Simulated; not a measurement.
# Ba2ReO6Co, a composed functional: a self-consistent calculation at fixed positions

Program: an electronic-structure code (development build), plane waves with its own PAW datasets. The cell is a known structure type with other elements put in, then strained and with its atoms displaced. It was generated, and needn't be a real material.

## Input

Lengths are in Å, energies in eV and positions fractional. Keys for the starting density, mixing and convergence are left out.

```yaml
crystal:
  lattice:
    - [0.041285, 4.027082, 4.139253]
    - [3.957482, 0.151434, 4.029105]
    - [4.118292, 4.077743, -0.009375]
  atoms:
    - { symbol: Ba, position: [0.247439, 0.250489, 0.247291] }
    - { symbol: Ba, position: [0.743852, 0.745312, 0.75155] }
    - { symbol: Re, position: [0.004432, 0.002689, 0.996807] }
    - { symbol: O, position: [0.756273, 0.241501, 0.245549] }
    - { symbol: O, position: [0.2411, 0.76026, 0.241195] }
    - { symbol: O, position: [0.237171, 0.756776, 0.765102] }
    - { symbol: O, position: [0.762244, 0.236529, 0.75585] }
    - { symbol: O, position: [0.243307, 0.240061, 0.754438] }
    - { symbol: O, position: [0.758942, 0.754909, 0.242547] }
    - { symbol: Co, position: [0.501006, 0.494236, 0.502489] }
kpoints:
  mp_grid: { grid: [4, 4, 4], shift: [0.5, 0.0, 0.0] }
magnetization:
  spin_polarized: false
scf:
  occupations: { method: fermi_dirac }
  lower_state_search: "off"
hamiltonian:
  pseudopotentials: { kind: paw }
  xc: { exchange: { rpw86: 0.12, pbe: 0.88 }, correlation: pbesol }
basis:
  ecutwfc: 420
```

## Result

- Free energy: -31381.3300 eV per cell, -3138.1330 eV per atom (its zero depends on the PAW datasets)
- Energy extrapolated to zero smearing: -31381.1960 eV per cell
- Valence electrons: 88
- k-points at the start of the run: 32
- Spin: not polarised

Electrons near each atom are the smooth valence density's integral over a sphere (radii in Å: Ba 1.40, Re 1.40, O 0.95, Co 1.39). The spheres may overlap, only waves up to 11 Å⁻¹ are summed, and the values aren't ionic charges.

| Atom | Electrons |
|---|---|
| Ba 1 | 7.42 |
| Ba 2 | 7.43 |
| Re 3 | 14.49 |
| O 4 | 5.70 |
| O 5 | 5.72 |
| O 6 | 5.72 |
| O 7 | 5.72 |
| O 8 | 5.71 |
| O 9 | 5.68 |
| Co 10 | 16.69 |

Long-wave Fourier components of the smooth valence density, as its integral over the cell times exp(-iG·r), in electrons:

| h k l | d, Å | Re | Im |
|---|---|---|---|
| 0 0 1 | 4.734 | -1.78 | 0.41 |
| 1 1 1 | 4.721 | -1.77 | -0.44 |
| 1 0 0 | 4.652 | -1.81 | -0.18 |
| 0 1 0 | 4.486 | -2.03 | -0.68 |
| 1 1 0 | 4.087 | 24.1 | -0.30 |
| 0 1 1 | 4.012 | 24.1 | 0.89 |
| 1 0 1 | 3.972 | 24.1 | -0.81 |
| 1 0 -1 | 2.908 | 17.8 | -0.61 |
| 1 1 2 | 2.898 | 17.8 | 0.70 |
| 2 1 1 | 2.886 | 17.6 | 0.18 |
| 1 2 1 | 2.820 | 17.1 | 0.54 |
| 0 1 -1 | 2.812 | 17.0 | 0.69 |
| 1 -1 0 | 2.753 | 16.7 | -0.66 |
| 2 1 0 | 2.481 | -4.82 | -0.72 |

This state isn't known to be the ground state.
